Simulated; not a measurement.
# Ni2Ca2S2O2, PBEsol: a self-consistent calculation at fixed positions

Program: an electronic-structure code (development build), plane waves with its own PAW datasets. The cell is a known structure type with other elements put in, then strained and with its atoms displaced. It was generated, and needn't be a real material.

## Input

Lengths are in Å, energies in eV and positions fractional. Keys for the starting density, mixing and convergence are left out.

```yaml
crystal:
  lattice:
    - [1.845957, 3.266175, 0.06957]
    - [-1.908386, 3.302219, -0.001756]
    - [0.215754, 0.118431, 11.307477]
  atoms:
    - { symbol: Ni, position: [0.994826, 0.994158, 0.439038] }
    - { symbol: Ni, position: [0.924171, 0.053624, 0.92468] }
    - { symbol: Ca, position: [0.298168, 0.335398, 0.699743] }
    - { symbol: Ca, position: [0.643921, 0.703599, 0.204067] }
    - { symbol: S, position: [0.660001, 0.664225, 0.53726] }
    - { symbol: S, position: [0.323953, 0.339268, 0.036708] }
    - { symbol: O, position: [0.972429, 0.993087, 0.266956] }
    - { symbol: O, position: [0.049236, 0.956747, 0.773834] }
kpoints:
  mp_grid: { grid: [6, 6, 2], shift: [0.0, 0.5, 0.0] }
magnetization:
  spin_polarized: false
scf:
  occupations: { method: gaussian, width: 0.2095 }
  lower_state_search: "off"
hamiltonian:
  pseudopotentials: { kind: paw }
  xc: pbesol
basis:
  ecutwfc: 420
```

## Result

- Free energy: -18094.2457 eV per cell, -2261.7807 eV per atom (its zero depends on the PAW datasets)
- Energy extrapolated to zero smearing: -18094.0963 eV per cell
- Valence electrons: 80
- k-points at the start of the run: 36
- Spin: not polarised

Electrons near each atom are the smooth valence density's integral over a sphere (radii in Å: Ni 1.38, Ca 1.40, S 1.32, O 0.95). The spheres may overlap, only waves up to 11 Å⁻¹ are summed, and the values aren't ionic charges.

| Atom | Electrons |
|---|---|
| Ni 1 | 17.46 |
| Ni 2 | 17.87 |
| Ca 3 | 8.62 |
| Ca 4 | 8.63 |
| S 5 | 5.30 |
| S 6 | 5.25 |
| O 7 | 5.62 |
| O 8 | 5.69 |

Long-wave Fourier components of the smooth valence density, as its integral over the cell times exp(-iG·r), in electrons:

| h k l | d, Å | Re | Im |
|---|---|---|---|
| 0 0 1 | 11.299 | -0.64 | 1.33 |
| 0 0 2 | 5.650 | 5.74 | 14.0 |
| 0 0 3 | 3.767 | -4.09 | 1.89 |
| 0 1 0 | 3.285 | 28.7 | -1.98 |
| 1 1 0 | 3.283 | 27.0 | 3.21 |
| 1 0 0 | 3.230 | 27.2 | 5.08 |
| 0 1 -1 | 3.174 | -11.0 | -5.27 |
| 1 1 1 | 3.171 | -7.30 | 3.50 |
| 1 0 1 | 3.142 | 6.10 | 5.22 |
| 0 1 1 | 3.136 | 9.61 | -6.48 |
| 1 1 -1 | 3.135 | 6.55 | 2.03 |
| 1 0 -1 | 3.071 | -9.90 | 1.36 |
| 0 1 -2 | 2.869 | 6.88 | -29.1 |
| 1 1 2 | 2.865 | 9.88 | 28.1 |

This state isn't known to be the ground state.
